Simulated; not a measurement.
# YNb6Sn6, PBE: a self-consistent calculation at fixed positions

Program: an electronic-structure code (development build), plane waves with its own PAW datasets. The cell is strained, with displaced atoms. It was generated, and needn't be a real material.

## Input

Lengths are in Å, energies in eV and positions fractional. Keys for the starting density, mixing and convergence are left out.

```yaml
crystal:
  lattice:
    - [2.964703, 5.030317, 0.038171]
    - [-2.947244, 5.020237, 0.008401]
    - [0.04919, 0.044427, 9.606125]
  atoms:
    - { symbol: "Y", position: [0.023208, 0.016752, 0.525991] }
    - { symbol: Nb, position: [0.489648, 0.494523, 0.260857] }
    - { symbol: Nb, position: [0.506822, 0.002802, 0.233854] }
    - { symbol: Nb, position: [0.991237, 0.502715, 0.232007] }
    - { symbol: Nb, position: [0.983798, 0.492038, 0.808709] }
    - { symbol: Nb, position: [0.491733, 0.962039, 0.753351] }
    - { symbol: Nb, position: [0.512563, 0.502054, 0.733786] }
    - { symbol: Sn, position: [0.986706, 0.059884, 0.166585] }
    - { symbol: Sn, position: [0.011409, 0.011127, 0.839797] }
    - { symbol: Sn, position: [0.681022, 0.693936, 0.027241] }
    - { symbol: Sn, position: [0.325313, 0.320357, 0.018649] }
    - { symbol: Sn, position: [0.709317, 0.67316, 0.496366] }
    - { symbol: Sn, position: [0.320125, 0.368945, 0.508946] }
kpoints:
  mp_grid: { grid: [4, 4, 2], shift: [0.0, 0.5, 0.5] }
magnetization:
  spin_polarized: false
scf:
  occupations: { method: fermi_dirac }
  lower_state_search: "off"
hamiltonian:
  pseudopotentials: { kind: paw }
  xc: pbe
basis:
  ecutwfc: 420
```

## Result

- Free energy: -67306.9632 eV per cell, -5177.4587 eV per atom (its zero depends on the PAW datasets)
- Energy extrapolated to zero smearing: -67306.8270 eV per cell
- Valence electrons: 173
- k-points at the start of the run: 16
- Spin: not polarised

Electrons near each atom are the smooth valence density's integral over a sphere (radii in Å: Y 1.40, Nb 1.40, Sn 1.40). The spheres may overlap, only waves up to 11 Å⁻¹ are summed, and the values aren't ionic charges.

| Atom | Electrons |
|---|---|
| Y 1 | 8.81 |
| Nb 2 | 11.35 |
| Nb 3 | 11.52 |
| Nb 4 | 11.56 |
| Nb 5 | 11.43 |
| Nb 6 | 11.36 |
| Nb 7 | 11.35 |
| Sn 8 | 12.37 |
| Sn 9 | 12.41 |
| Sn 10 | 12.68 |
| Sn 11 | 12.57 |
| Sn 12 | 12.40 |
| Sn 13 | 12.42 |

Long-wave Fourier components of the smooth valence density, as its integral over the cell times exp(-iG·r), in electrons:

| h k l | d, Å | Re | Im |
|---|---|---|---|
| 0 0 1 | 9.605 | 8.59 | -2.69 |
| 1 0 0 | 5.103 | -7.32 | 1.52 |
| 0 1 0 | 5.088 | -12.4 | -1.98 |
| 1 1 0 | 5.025 | -17.3 | -7.20 |
| 0 0 2 | 4.803 | -15.8 | -6.97 |
| 1 0 1 | 4.532 | 8.75 | 2.52 |
| 0 1 -1 | 4.504 | 9.35 | -5.93 |
| 0 1 1 | 4.489 | 1.89 | -0.13 |
| 1 0 -1 | 4.482 | 4.59 | -0.60 |
| 1 1 1 | 4.470 | -1.61 | 1.55 |
| 1 1 -1 | 4.436 | -9.66 | -7.07 |
| 1 0 2 | 3.521 | 1.33 | 4.95 |
| 0 1 -2 | 3.500 | -3.61 | 4.36 |
| 1 1 2 | 3.488 | -11.4 | 6.24 |

This state isn't known to be the ground state.
